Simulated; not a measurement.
# Sb2Pr, a composed functional: a self-consistent calculation at fixed positions

Program: an electronic-structure code (development build), plane waves with its own PAW datasets. The cell is a known structure type with other elements put in, at an estimated volume. It was generated, and needn't be a real material.

## Input

Lengths are in Å, energies in eV and positions fractional. Keys for the starting density, mixing and convergence are left out.

```yaml
crystal:
  lattice:
    - [4.772475, 0.0, 0.0]
    - [-2.386237, 4.133086, 0.0]
    - [0.0, 0.0, 4.779165]
  atoms:
    - { symbol: Sb, position: [0.3333, 0.6667, 0.5] }
    - { symbol: Sb, position: [0.6666, 0.3333, 0.5] }
    - { symbol: Pr, position: [0.0, 0.0, 0.0] }
kpoints:
  mp_grid: { grid: [3, 3, 2], shift: [0, 0, 0] }
magnetization:
  spin_polarized: false
scf:
  occupations: { method: fermi_dirac, width: 0.0372 }
hamiltonian:
  pseudopotentials: { kind: paw }
  xc:
    exchange: pbe
    correlation: pbe
    exx: { coeff: 0.167, omega: 0.126 }
basis:
  ecutwfc: 420
```

## Result

The hybrid ran on the mesh above. Its free energy and density were then corrected to a 4×4×4 mesh, by adding the change that a PBE run showed between the two meshes.

- Free energy: -19910.1760 eV per cell, -6636.7253 eV per atom (its zero depends on the PAW datasets)
- Valence electrons: 43
- Spin: not polarised

Electrons near each atom are the smooth valence density's integral over a sphere (radii in Å: Sb 1.40, Pr 1.40). The spheres may overlap, only waves up to 11 Å⁻¹ are summed, and the values aren't ionic charges.

| Atom | Electrons |
|---|---|
| Sb 1 | 13.23 |
| Sb 2 | 13.23 |
| Pr 3 | 10.27 |

Long-wave Fourier components of the smooth valence density, as its integral over the cell times exp(-iG·r), in electrons:

| h k l | d, Å | Re | Im |
|---|---|---|---|
| 0 0 1 | 4.779 | -14.8 | 0.00 |
| 0 1 0 | 4.133 | -3.17 | 0.00 |
| 1 0 0 | 4.133 | -3.18 | 0.00 |
| 1 -1 0 | 4.133 | -3.18 | 0.00 |
| 0 1 1 | 3.126 | 15.0 | 0.00 |
| 0 1 -1 | 3.126 | 15.0 | 0.00 |
| 1 0 1 | 3.126 | 15.0 | 0.00 |
| 1 0 -1 | 3.126 | 15.0 | 0.00 |
| 1 -1 1 | 3.126 | 15.0 | 0.00 |
| 1 -1 -1 | 3.126 | 15.0 | 0.00 |
| 0 0 2 | 2.390 | 18.0 | 0.00 |
| 1 1 0 | 2.386 | 18.2 | 0.00 |
| 1 -2 0 | 2.386 | 18.2 | 0.00 |
| 2 -1 0 | 2.386 | 18.2 | 0.01 |

A later search on this cell and these settings reached a lower state, so the state above isn't the ground state.
